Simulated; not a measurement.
# IBi2YO4, PBE: a self-consistent calculation at fixed positions

Program: an electronic-structure code (development build), plane waves with its own PAW datasets. The cell is a known structure type with other elements put in, then strained and with its atoms displaced. It was generated, and needn't be a real material.

## Input

Lengths are in Å, energies in eV and positions fractional. Keys for the starting density, mixing and convergence are left out.

```yaml
crystal:
  lattice:
    - [3.931239, -0.004392, 0.008389]
    - [-0.004392, 3.948573, 0.004188]
    - [0.020575, 0.010271, 9.640039]
  atoms:
    - { symbol: I, position: [0.001679, 0.99913, 0.490428] }
    - { symbol: Bi, position: [0.489228, 0.508853, 0.742113] }
    - { symbol: Bi, position: [0.504721, 0.495209, 0.260989] }
    - { symbol: "Y", position: [0.028484, 0.006359, 0.002813] }
    - { symbol: O, position: [0.464352, 0.983064, 0.870411] }
    - { symbol: O, position: [0.006796, 0.504134, 0.853206] }
    - { symbol: O, position: [0.518791, 0.004667, 0.137617] }
    - { symbol: O, position: [0.988299, 0.506963, 0.137034] }
kpoints:
  mp_grid: { grid: [5, 5, 2], shift: [0.0, 0.0, 0.0] }
magnetization:
  spin_polarized: false
scf:
  occupations: { method: fermi_dirac }
  lower_state_search: "off"
hamiltonian:
  pseudopotentials: { kind: paw }
  xc: pbe
basis:
  ecutwfc: 420
```

## Result

- Free energy: -38429.3792 eV per cell, -4803.6724 eV per atom (its zero depends on the PAW datasets)
- Energy extrapolated to zero smearing: -38429.3791 eV per cell
- Valence electrons: 82
- k-points at the start of the run: 26
- Spin: not polarised

Electrons near each atom are the smooth valence density's integral over a sphere (radii in Å: I 1.40, Bi 1.40, Y 1.40, O 0.95). The spheres may overlap, only waves up to 11 Å⁻¹ are summed, and the values aren't ionic charges.

| Atom | Electrons |
|---|---|
| I 1 | 15.13 |
| Bi 2 | 12.68 |
| Bi 3 | 12.66 |
| Y 4 | 8.98 |
| O 5 | 5.68 |
| O 6 | 5.68 |
| O 7 | 5.67 |
| O 8 | 5.67 |

Long-wave Fourier components of the smooth valence density, as the integral over the cell of the density times exp(-iG·r), in electrons:

| h k l | d, Å | Re | Im |
|---|---|---|---|
| 0 0 1 | 9.640 | 7.58 | -1.11 |
| 0 0 2 | 4.820 | -4.28 | 1.71 |
| 0 1 0 | 3.949 | -0.54 | 0.80 |
| 1 0 0 | 3.931 | -0.46 | -2.09 |
| 0 1 1 | 3.657 | -4.94 | -1.04 |
| 0 1 -1 | 3.651 | -2.50 | 1.38 |
| 1 0 1 | 3.646 | -1.94 | -1.63 |
| 1 0 -1 | 3.635 | -7.08 | -0.90 |
| 0 0 3 | 3.213 | -17.9 | -2.53 |
| 0 1 2 | 3.058 | 31.9 | 0.47 |
| 1 0 2 | 3.053 | 32.4 | -0.12 |
| 0 1 -2 | 3.051 | 32.8 | -1.31 |
| 1 0 -2 | 3.040 | 28.3 | -1.43 |
| 1 -1 0 | 2.789 | 11.5 | -0.94 |

This state isn't known to be the ground state.
